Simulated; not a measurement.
# Cu2Al2Se4, r2SCAN: a self-consistent calculation at fixed positions

Program: an electronic-structure code (development build), plane waves with its own PAW datasets. The cell is a known structure type with other elements put in, at an estimated volume. It was generated, and needn't be a real material.

## Input

Lengths are in Å, energies in eV and positions fractional. Keys for the starting density, mixing and convergence are left out.

```yaml
crystal:
  lattice:
    - [0.0, 5.596304, 0.0]
    - [5.596304, 0.0, 0.0]
    - [2.798152, 2.798152, -5.479208]
  atoms:
    - { symbol: Cu, position: [0.0, 0.0, 0.0] }
    - { symbol: Cu, position: [0.75, 0.25, 0.5] }
    - { symbol: Al, position: [0.5, 0.5, 0.0] }
    - { symbol: Al, position: [0.25, 0.75, 0.5] }
    - { symbol: Se, position: [0.375, 0.393, 0.75] }
    - { symbol: Se, position: [0.607, 0.125, 0.25] }
    - { symbol: Se, position: [0.875, 0.857, 0.75] }
    - { symbol: Se, position: [0.143, 0.625, 0.25] }
kpoints:
  mp_grid: { grid: [4, 4, 4], shift: [0.0, 0.0, 0.5] }
magnetization:
  spin_polarized: false
scf:
  occupations: { method: cold, width: 0.021 }
  lower_state_search: "off"
hamiltonian:
  pseudopotentials: { kind: paw }
  xc: r2scan
basis:
  ecutwfc: 500
```

## Result

- Free energy: -36261.6720 eV per cell, -4532.7090 eV per atom (its zero depends on the PAW datasets)
- Energy extrapolated to zero smearing: -36261.6720 eV per cell
- Valence electrons: 108
- k-points at the start of the run: 11
- Spin: not polarised

Electrons near each atom are the smooth valence density's integral over a sphere (radii in Å: Cu 1.40, Al 1.40, Se 1.40). The spheres may overlap, only waves up to 11 Å⁻¹ are summed, and the values aren't ionic charges.

| Atom | Electrons |
|---|---|
| Cu 1 | 18.48 |
| Cu 2 | 18.48 |
| Al 3 | 2.35 |
| Al 4 | 2.35 |
| Se 5 | 15.29 |
| Se 6 | 15.29 |
| Se 7 | 15.29 |
| Se 8 | 15.29 |

Long-wave Fourier components of the smooth valence density, as its integral over the cell times exp(-iG·r), in electrons:

| h k l | d, Å | Re | Im |
|---|---|---|---|
| 0 1 0 | 4.984 | 13.4 | -13.4 |
| 0 1 1 | 4.984 | 13.4 | 13.4 |
| 1 0 0 | 4.984 | 13.4 | 13.4 |
| 1 0 1 | 4.984 | 13.4 | -13.4 |
| 1 1 0 | 3.208 | 31.2 | 45.3 |
| 1 1 2 | 3.208 | 31.2 | -45.3 |
| 1 -1 1 | 3.208 | 31.2 | 45.3 |
| 1 -1 -1 | 3.208 | 31.2 | -45.3 |
| 0 1 -1 | 3.059 | 16.1 | 16.1 |
| 1 0 -1 | 3.059 | 16.1 | -16.1 |
| 0 1 2 | 3.059 | 16.1 | -16.1 |
| 1 0 2 | 3.059 | 16.1 | 16.1 |
| 0 2 1 | 2.798 | -12.2 | 0.00 |
| 2 0 1 | 2.798 | -12.2 | 0.00 |

This state isn't known to be the ground state.
